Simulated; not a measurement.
# Cd2Cu2F8, PBE +U: a self-consistent calculation at fixed positions

Program: an electronic-structure code (development build), plane waves with its own PAW datasets. The cell is a slab in vacuum. It was generated, and needn't be a real material.

## Input

Lengths are in Å, energies in eV and positions fractional. Keys for the starting density, mixing and convergence are left out.

```yaml
crystal:
  lattice:
    - [5.29174, 0.0, 0.0]
    - [2.68179, 5.719911, 0.0]
    - [0.0, 0.0, 20.92015303]
  atoms:
    - { symbol: Cd, position: [0.256716, 0.520687, 0.40796334] }
    - { symbol: Cd, position: [0.569502, 0.736449, 0.51746975] }
    - { symbol: Cu, position: [0.942258, 0.138615, 0.46735228], spin: 1.0 }
    - { symbol: Cu, position: [0.320997, 0.376841, 0.57899038], spin: 1.0 }
    - { symbol: F, position: [0.155888, 0.056588, 0.53400012] }
    - { symbol: F, position: [0.411692, 0.839712, 0.4386196] }
    - { symbol: F, position: [0.857407, 0.906703, 0.45123621] }
    - { symbol: F, position: [0.639695, 0.097114, 0.57627918] }
    - { symbol: F, position: [0.442194, 0.481156, 0.51515172] }
    - { symbol: F, position: [0.689475, 0.252565, 0.40630678] }
    - { symbol: F, position: [0.020299, 0.643016, 0.59369322] }
    - { symbol: F, position: [0.986849, 0.437876, 0.4794214] }
kpoints:
  mp_grid: { grid: [4, 3, 1], shift: [0.5, 0.5, 0.0] }
magnetization:
  spin_polarized: true
scf:
  occupations: { method: cold, width: 0.0566 }
  lower_state_search: "off"
hamiltonian:
  pseudopotentials: { kind: paw }
  xc: pbe
  hubbard:
    projectors: all-electron-ortho-atomic
    sites: [{ species: Cu, l: d, u_eff: 4.8 }]
efield:
  axis: 3
  dipole_correction: true
basis:
  ecutwfc: 420
```

## Result

- Free energy: -36218.4978 eV per cell, -3018.2081 eV per atom (its zero depends on the PAW datasets)
- Energy extrapolated to zero smearing: -36218.4978 eV per cell
- Valence electrons: 134
- k-points at the start of the run: 6
- Spin: collinear
- Total spin moment of the cell: about 2.0 μB

Electrons near each atom are the smooth valence density's integral over a sphere (radii in Å: Cd 1.40, Cu 1.40, F 0.96). The spheres may overlap, only waves up to 11 Å⁻¹ are summed, and the values aren't ionic charges. The spin moments are the program's own, from other spheres that don't overlap.

| Atom | Electrons | Spin moment, μB |
|---|---|---|
| Cd 1 | 18.39 | 0.01 |
| Cd 2 | 19.02 | 0.00 |
| Cu 3 | 20.02 | 0.69 |
| Cu 4 | 19.43 | 0.67 |
| F 5 | 6.76 | 0.07 |
| F 6 | 6.77 | 0.01 |
| F 7 | 6.73 | 0.07 |
| F 8 | 6.65 | 0.06 |
| F 9 | 6.83 | 0.07 |
| F 10 | 6.73 | 0.03 |
| F 11 | 6.68 | 0.06 |
| F 12 | 6.68 | 0.04 |

Long-wave Fourier components of the smooth valence density, as its integral over the cell times exp(-iG·r), in electrons:

| h k l | d, Å | Re | Im |
|---|---|---|---|
| 0 0 1 | 20.920 | -123 | -3.66 |
| 0 0 2 | 10.460 | 93.0 | 5.91 |
| 0 0 3 | 6.973 | -53.5 | -6.12 |
| 0 1 0 | 5.720 | -15.8 | -7.06 |
| 0 1 1 | 5.517 | 13.2 | 5.51 |
| 0 1 -1 | 5.517 | 11.2 | 5.84 |
| 0 0 4 | 5.230 | 15.6 | 4.71 |
| 0 1 2 | 5.019 | -4.63 | -0.49 |
| 0 1 -2 | 5.019 | -1.18 | -3.35 |
| 1 1 0 | 4.814 | 10.5 | 16.4 |
| 1 0 0 | 4.791 | -4.87 | -13.7 |
| 1 1 1 | 4.692 | -13.1 | -22.0 |
| 1 1 -1 | 4.692 | -6.69 | 1.29 |
| 1 0 1 | 4.670 | 5.92 | 6.24 |

This state isn't known to be the ground state.
